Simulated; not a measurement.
# HgFe3N, r2SCAN: a self-consistent calculation at fixed positions

Program: an electronic-structure code (development build), plane waves with its own PAW datasets. The cell is a known structure type with other elements put in, then strained and with its atoms displaced. It was generated, and needn't be a real material.

## Input

Lengths are in Å, energies in eV and positions fractional. Keys for the starting density, mixing and convergence are left out.

```yaml
crystal:
  lattice:
    - [4.033791, -0.167468, -0.066066]
    - [-0.167468, 4.0676, -0.013208]
    - [-0.066066, -0.013208, 3.976209]
  atoms:
    - { symbol: Hg, position: [0.990628, 0.98649, 0.002245] }
    - { symbol: Fe, position: [0.99146, 0.499298, 0.491973] }
    - { symbol: Fe, position: [0.495198, 0.002881, 0.496437] }
    - { symbol: Fe, position: [0.495833, 0.500094, 0.005575] }
    - { symbol: "N", position: [0.5048, 0.496186, 0.502148] }
kpoints:
  mp_grid: { grid: [5, 5, 5], shift: [0.5, 0.5, 0.0] }
magnetization:
  spin_polarized: false
scf:
  occupations: { method: fermi_dirac }
  lower_state_search: "off"
hamiltonian:
  pseudopotentials: { kind: paw }
  xc: r2scan
basis:
  ecutwfc: 500
```

## Result

- Free energy: -27666.4349 eV per cell, -5533.2870 eV per atom (its zero depends on the PAW datasets)
- Energy extrapolated to zero smearing: -27666.2656 eV per cell
- Valence electrons: 73
- k-points at the start of the run: 63
- Spin: not polarised

Electrons near each atom are the smooth valence density's integral over a sphere (radii in Å: Hg 1.40, Fe 1.40, N 1.02). The spheres may overlap, only waves up to 11 Å⁻¹ are summed, and the values aren't ionic charges.

| Atom | Electrons |
|---|---|
| Hg 1 | 18.73 |
| Fe 2 | 15.77 |
| Fe 3 | 15.73 |
| Fe 4 | 15.83 |
| N 5 | 4.97 |

Long-wave Fourier components of the smooth valence density, as its integral over the cell times exp(-iG·r), in electrons:

| h k l | d, Å | Re | Im |
|---|---|---|---|
| 0 1 0 | 4.057 | -1.87 | 0.91 |
| 1 0 0 | 4.022 | -1.86 | 0.99 |
| 0 0 1 | 3.974 | -1.82 | -1.58 |
| 1 -1 0 | 2.982 | 4.31 | -1.33 |
| 1 0 -1 | 2.875 | 4.04 | 0.18 |
| 0 1 -1 | 2.851 | 3.94 | 0.86 |
| 0 1 1 | 2.827 | 3.90 | 1.84 |
| 1 0 1 | 2.781 | 3.86 | -0.09 |
| 1 1 0 | 2.745 | 3.63 | 1.15 |
| 1 -1 -1 | 2.407 | 36.9 | 0.86 |
| 1 -1 1 | 2.365 | 36.3 | 1.38 |
| 1 1 -1 | 2.289 | 35.2 | 2.01 |
| 1 1 1 | 2.229 | 34.3 | 2.46 |
| 0 2 0 | 2.029 | 35.5 | 1.19 |

This state isn't known to be the ground state.
